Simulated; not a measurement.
# Os8S16Se, r2SCAN: a self-consistent calculation at fixed positions

Program: an electronic-structure code (development build), plane waves with its own PAW datasets. The cell is a crystal's, with a point defect. It was generated, and needn't be a real material. It carries a charge of +1 e.

## Input

Lengths are in Å, energies in eV and positions fractional. Keys for the starting density, mixing and convergence are left out.

```yaml
crystal:
  lattice:
    - [7.307905, -0.354176, -0.024611]
    - [-0.448834, 9.061889, -0.006811]
    - [-0.028957, -0.006324, 8.955616]
  atoms:
    - { symbol: Os, position: [0.256002, 0.119014, 0.098852] }
    - { symbol: Os, position: [0.242746, 0.630708, 0.098656] }
    - { symbol: Os, position: [0.25495, 0.377213, 0.604702] }
    - { symbol: Os, position: [0.258826, 0.876163, 0.60035] }
    - { symbol: Os, position: [0.742833, 0.128018, 0.393464] }
    - { symbol: Os, position: [0.749387, 0.631332, 0.402619] }
    - { symbol: Os, position: [0.755614, 0.369607, 0.890151] }
    - { symbol: Os, position: [0.756968, 0.873825, 0.904082] }
    - { symbol: S, position: [0.985227, 0.121369, 0.6772] }
    - { symbol: S, position: [0.982398, 0.634044, 0.681936] }
    - { symbol: S, position: [0.516974, 0.375347, 0.170563] }
    - { symbol: S, position: [0.511703, 0.873448, 0.173945] }
    - { symbol: S, position: [0.48292, 0.1256, 0.820497] }
    - { symbol: S, position: [0.493298, 0.627505, 0.823618] }
    - { symbol: S, position: [0.015846, 0.377896, 0.319083] }
    - { symbol: S, position: [0.021854, 0.878744, 0.324751] }
    - { symbol: S, position: [0.8505, 0.126932, 0.08405] }
    - { symbol: S, position: [0.84302, 0.623454, 0.078306] }
    - { symbol: S, position: [0.649772, 0.380384, 0.581841] }
    - { symbol: S, position: [0.650092, 0.874344, 0.572973] }
    - { symbol: S, position: [0.339433, 0.123451, 0.427601] }
    - { symbol: S, position: [0.343695, 0.617919, 0.422111] }
    - { symbol: S, position: [0.157507, 0.371294, 0.923922] }
    - { symbol: S, position: [0.152621, 0.875065, 0.916016] }
    - { symbol: Se, position: [0.056092, 0.624891, 0.325292] }
kpoints:
  mp_grid: { grid: [3, 2, 2], shift: [0.0, 0.5, 0.0] }
magnetization:
  spin_polarized: false
scf:
  occupations: { method: fermi_dirac, width: 0.0153 }
  lower_state_search: "off"
hamiltonian:
  pseudopotentials: { kind: paw }
  xc: r2scan
total_charge: 1
basis:
  ecutwfc: 500
```

## Result

- Free energy: -111115.1442 eV per cell, -4444.6058 eV per atom (its zero depends on the PAW datasets)
- Energy extrapolated to zero smearing: -111115.1335 eV per cell
- Valence electrons: 239
- k-points at the start of the run: 6
- Spin: not polarised

Electrons near each atom are the smooth valence density's integral over a sphere (radii in Å: Os 1.40, S 1.32, Se 1.40). The spheres may overlap, only waves up to 11 Å⁻¹ are summed, and the values aren't ionic charges.

| Atom | Electrons |
|---|---|
| Os 1 | 14.01 |
| Os 2 | 14.24 |
| Os 3 | 14.03 |
| Os 4 | 14.04 |
| Os 5 | 14.01 |
| Os 6 | 14.32 |
| Os 7 | 14.00 |
| Os 8 | 14.00 |
| S 9 | 4.83 |
| S 10 | 4.86 |
| S 11 | 4.84 |
| S 12 | 4.86 |
| S 13 | 4.84 |
| S 14 | 4.85 |
| S 15 | 5.11 |
| S 16 | 5.03 |
| S 17 | 4.89 |
| S 18 | 4.94 |
| S 19 | 4.89 |
| S 20 | 4.89 |
| S 21 | 4.89 |
| S 22 | 5.12 |
| S 23 | 4.88 |
| S 24 | 4.90 |
| Se 25 | 15.59 |

Long-wave Fourier components of the smooth valence density, as the integral over the cell of the density times exp(-iG·r), in electrons:

| h k l | d, Å | Re | Im |
|---|---|---|---|
| 0 1 0 | 9.030 | -9.41 | 11.7 |
| 0 0 1 | 8.956 | -6.35 | -12.4 |
| 1 0 0 | 7.281 | 13.0 | -5.45 |
| 0 1 -1 | 6.365 | -4.28 | -12.3 |
| 0 1 1 | 6.352 | 15.1 | 2.95 |
| 1 -1 0 | 5.960 | -13.8 | -7.78 |
| 1 0 -1 | 5.668 | 2.46 | 13.8 |
| 1 0 1 | 5.631 | -5.56 | -9.74 |
| 1 1 0 | 5.415 | -6.12 | 12.6 |
| 1 -1 -1 | 4.971 | 9.13 | -9.78 |
| 1 -1 1 | 4.952 | 0.44 | 14.6 |
| 1 1 -1 | 4.647 | -8.61 | -10.2 |
| 1 1 1 | 4.621 | 14.4 | 0.48 |
| 0 2 0 | 4.515 | -1.60 | -13.0 |

This state isn't known to be the ground state.
